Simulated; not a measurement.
# Tl4CdNb, LDA: a self-consistent calculation at fixed positions

Program: an electronic-structure code (development build), plane waves with its own PAW datasets. The cell is a known structure type with other elements put in, then strained and with its atoms displaced. It was generated, and needn't be a real material.

## Input

Lengths are in Å, energies in eV and positions fractional. Keys for the starting density, mixing and convergence are left out.

```yaml
crystal:
  lattice:
    - [-0.028202, 4.228229, 4.134069]
    - [4.268513, -0.082815, 4.188682]
    - [4.26216, 4.276489, -0.076462]
  atoms:
    - { symbol: Tl, position: [0.335853, 0.40428, 0.378375] }
    - { symbol: Tl, position: [0.882246, 0.338066, 0.348742] }
    - { symbol: Tl, position: [0.354048, 0.314926, 0.935971] }
    - { symbol: Tl, position: [0.38319, 0.863276, 0.340693] }
    - { symbol: Cd, position: [0.031467, 0.996436, 0.922115] }
    - { symbol: Nb, position: [0.735762, 0.75955, 0.785379] }
kpoints:
  mp_grid: { grid: [4, 4, 4], shift: [0.0, 0.5, 0.5] }
magnetization:
  spin_polarized: false
scf:
  occupations: { method: fermi_dirac, width: 0.1163 }
  lower_state_search: "off"
hamiltonian:
  pseudopotentials: { kind: paw }
  xc: lda
basis:
  ecutwfc: 420
```

## Result

- Free energy: -57141.5542 eV per cell, -9523.5924 eV per atom (its zero depends on the PAW datasets)
- Energy extrapolated to zero smearing: -57141.4240 eV per cell
- Valence electrons: 85
- k-points at the start of the run: 32
- Spin: not polarised

Electrons near each atom are the smooth valence density's integral over a sphere (radii in Å: Tl 1.40, Cd 1.40, Nb 1.40). The spheres may overlap, only waves up to 11 Å⁻¹ are summed, and the values aren't ionic charges.

| Atom | Electrons |
|---|---|
| Tl 1 | 11.41 |
| Tl 2 | 11.43 |
| Tl 3 | 11.48 |
| Tl 4 | 11.46 |
| Cd 5 | 18.64 |
| Nb 6 | 10.92 |

Long-wave Fourier components of the smooth valence density, as its integral over the cell times exp(-iG·r), in electrons:

| h k l | d, Å | Re | Im |
|---|---|---|---|
| 0 1 0 | 4.971 | 6.63 | -5.57 |
| 0 0 1 | 4.961 | 7.95 | -1.97 |
| 1 0 0 | 4.886 | 4.49 | -9.95 |
| 1 1 1 | 4.843 | -3.87 | 4.33 |
| 1 0 1 | 4.292 | 1.70 | 5.90 |
| 0 1 1 | 4.279 | 6.27 | 10.0 |
| 1 1 0 | 4.198 | 3.71 | -4.05 |
| 0 1 -1 | 3.049 | 20.7 | -9.52 |
| 1 -1 0 | 3.043 | 19.4 | 2.09 |
| 1 1 2 | 3.018 | 14.1 | 15.0 |
| 1 0 -1 | 3.005 | 17.3 | -8.41 |
| 1 2 1 | 2.989 | 17.5 | 8.69 |
| 2 1 1 | 2.956 | 20.0 | -0.14 |
| 1 -1 1 | 2.609 | 24.0 | 12.4 |

This state isn't known to be the ground state.
